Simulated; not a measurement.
# Pb2CoTeO6, a composed functional: a self-consistent calculation at fixed positions

Program: an electronic-structure code (development build), plane waves with its own PAW datasets. The cell matches entry 2002812 of the Crystallography Open Database, at 0.981 times its volume per atom.

## Input

Lengths are in Å, energies in eV and positions fractional. Keys for the starting density, mixing and convergence are left out.

```yaml
crystal:
  lattice:
    - [-2.81203, 2.81203, 3.975617]
    - [2.81203, -2.81203, 3.975617]
    - [2.81203, 2.81203, -3.975617]
  atoms:
    - { symbol: Pb, position: [0.25, 0.75, 0.5] }
    - { symbol: Pb, position: [0.75, 0.25, 0.5] }
    - { symbol: Co, position: [0.0, 0.0, 0.0] }
    - { symbol: Te, position: [0.5, 0.5, 0.0] }
    - { symbol: O, position: [0.26145, 0.26145, 0.5229] }
    - { symbol: O, position: [0.26145, 0.73855, 0.0] }
    - { symbol: O, position: [0.73855, 0.73855, 0.4771] }
    - { symbol: O, position: [0.73855, 0.26145, 0.0] }
    - { symbol: O, position: [0.2596, 0.2596, 0.0] }
    - { symbol: O, position: [0.7404, 0.7404, 0.0] }
kpoints:
  mp_grid: { grid: [2, 2, 3], shift: [0, 0, 0] }
magnetization:
  spin_polarized: false
scf:
  occupations: { method: fermi_dirac }
hamiltonian:
  pseudopotentials: { kind: paw }
  xc:
    exchange: pbe
    correlation: pbe
    exx: [{ coeff: 0.195, omega: 1.052 }, { coeff: 0.045 }]
basis:
  ecutwfc: 420
```

## Result

The hybrid ran on the mesh above. Its free energy and density were then corrected to a 4×4×5 mesh, by adding the change that a PBE run showed between the two meshes.

- Free energy: -39320.9124 eV per cell, -3932.0912 eV per atom (its zero depends on the PAW datasets)
- Valence electrons: 97
- k-points at the start of the run: 6
- Spin: not polarised

Electrons near each atom are the smooth valence density's integral over a sphere (radii in Å: Pb 1.40, Co 1.39, Te 1.40, O 0.95). The spheres may overlap, only waves up to 11 Å⁻¹ are summed, and the values aren't ionic charges.

| Atom | Electrons |
|---|---|
| Pb 1 | 11.74 |
| Pb 2 | 11.74 |
| Co 3 | 16.56 |
| Te 4 | 15.61 |
| O 5 | 5.76 |
| O 6 | 5.76 |
| O 7 | 5.76 |
| O 8 | 5.76 |
| O 9 | 5.75 |
| O 10 | 5.75 |

Long-wave Fourier components of the smooth valence density, as its integral over the cell times exp(-iG·r), in electrons:

| h k l | d, Å | Re | Im |
|---|---|---|---|
| 0 1 0 | 4.592 | 0.37 | 0.00 |
| 0 1 -1 | 4.592 | 0.37 | 0.00 |
| 1 0 0 | 4.592 | 0.37 | 0.00 |
| 1 0 -1 | 4.592 | 0.37 | 0.00 |
| 0 0 1 | 3.977 | 16.7 | 0.00 |
| 1 -1 0 | 3.977 | 16.8 | 0.00 |
| 1 1 -1 | 3.976 | 16.7 | 0.00 |
| 1 -1 1 | 2.812 | 26.1 | 0.00 |
| 1 -1 -1 | 2.812 | 26.1 | 0.00 |
| 0 2 -1 | 2.812 | 26.1 | 0.00 |
| 1 1 0 | 2.812 | 26.1 | 0.00 |
| 1 1 -2 | 2.812 | 26.1 | 0.00 |
| 2 0 -1 | 2.812 | 26.1 | 0.00 |
| 0 1 1 | 2.398 | 4.19 | 0.00 |

This state isn't known to be the ground state.
